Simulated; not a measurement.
# Mg3Au3Gd3, a composed functional: a self-consistent calculation at fixed positions

Program: an electronic-structure code (development build), plane waves with its own PAW datasets. The cell is a slab in vacuum. It was generated, and needn't be a real material.

## Input

Lengths are in Å, energies in eV and positions fractional. Keys for the starting density, mixing and convergence are left out.

```yaml
crystal:
  lattice:
    - [7.521083, 0.0, 0.0]
    - [3.70525, -6.430611, 0.0]
    - [0.0, 0.0, 13.575187]
  atoms:
    - { symbol: Mg, position: [0.238727, 0.766532, 0.231099] }
    - { symbol: Mg, position: [0.001309, 0.249371, 0.227513] }
    - { symbol: Mg, position: [0.749291, 0.997306, 0.228743] }
    - { symbol: Au, position: [0.004819, 0.009282, 0.073442] }
    - { symbol: Au, position: [0.329978, 0.33093, 0.225691] }
    - { symbol: Au, position: [0.654404, 0.671608, 0.228028] }
    - { symbol: Gd, position: [0.581465, 0.406382, 0.080226] }
    - { symbol: Gd, position: [0.998763, 0.588568, 0.076425] }
    - { symbol: Gd, position: [0.414734, 0.999687, 0.081687] }
kpoints:
  mp_grid: { grid: [3, 3, 1], shift: [0.5, 0.5, 0.0] }
magnetization:
  spin_polarized: false
scf:
  occupations: { method: gaussian, width: 0.0109 }
  lower_state_search: "off"
hamiltonian:
  pseudopotentials: { kind: paw }
  xc:
    exchange: { pbe: { weight: 1.0, kappa: 1.049, mu: 0.26 } }
    correlation: lda
basis:
  ecutwfc: 420
```

## Result

- Free energy: -74137.8408 eV per cell, -8237.5379 eV per atom (its zero depends on the PAW datasets)
- Energy extrapolated to zero smearing: -74137.8402 eV per cell
- Valence electrons: 141
- k-points at the start of the run: 5
- Spin: not polarised

Electrons near each atom are the smooth valence density's integral over a sphere (radii in Å: Mg 1.40, Au 1.40, Gd 1.40). The spheres may overlap, only waves up to 11 Å⁻¹ are summed, and the values aren't ionic charges.

| Atom | Electrons |
|---|---|
| Mg 1 | 8.91 |
| Mg 2 | 8.93 |
| Mg 3 | 8.91 |
| Au 4 | 17.90 |
| Au 5 | 17.90 |
| Au 6 | 17.88 |
| Gd 7 | 15.87 |
| Gd 8 | 15.86 |
| Gd 9 | 15.90 |

Long-wave Fourier components of the smooth valence density, as its integral over the cell times exp(-iG·r), in electrons:

| h k l | d, Å | Re | Im |
|---|---|---|---|
| 0 0 1 | 13.575 | 71.5 | -98.9 |
| 0 0 2 | 6.788 | -23.4 | -70.7 |
| 1 0 0 | 6.517 | -2.58 | -1.69 |
| 1 1 0 | 6.468 | -2.20 | -1.18 |
| 0 1 0 | 6.431 | 0.10 | -1.17 |
| 1 0 1 | 5.875 | 3.10 | 5.59 |
| 1 0 -1 | 5.875 | 5.66 | -7.21 |
| 1 1 1 | 5.839 | 2.82 | 5.50 |
| 1 1 -1 | 5.839 | 5.31 | -5.61 |
| 0 1 1 | 5.811 | 4.27 | 1.86 |
| 0 1 -1 | 5.811 | 5.26 | -4.86 |
| 1 0 2 | 4.701 | 10.8 | -0.55 |
| 1 0 -2 | 4.701 | 12.7 | 1.55 |
| 1 1 2 | 4.683 | 10.3 | -0.36 |

A later search on this cell and these settings reached a state 2.3 meV per atom lower, so the state above isn't the ground state.
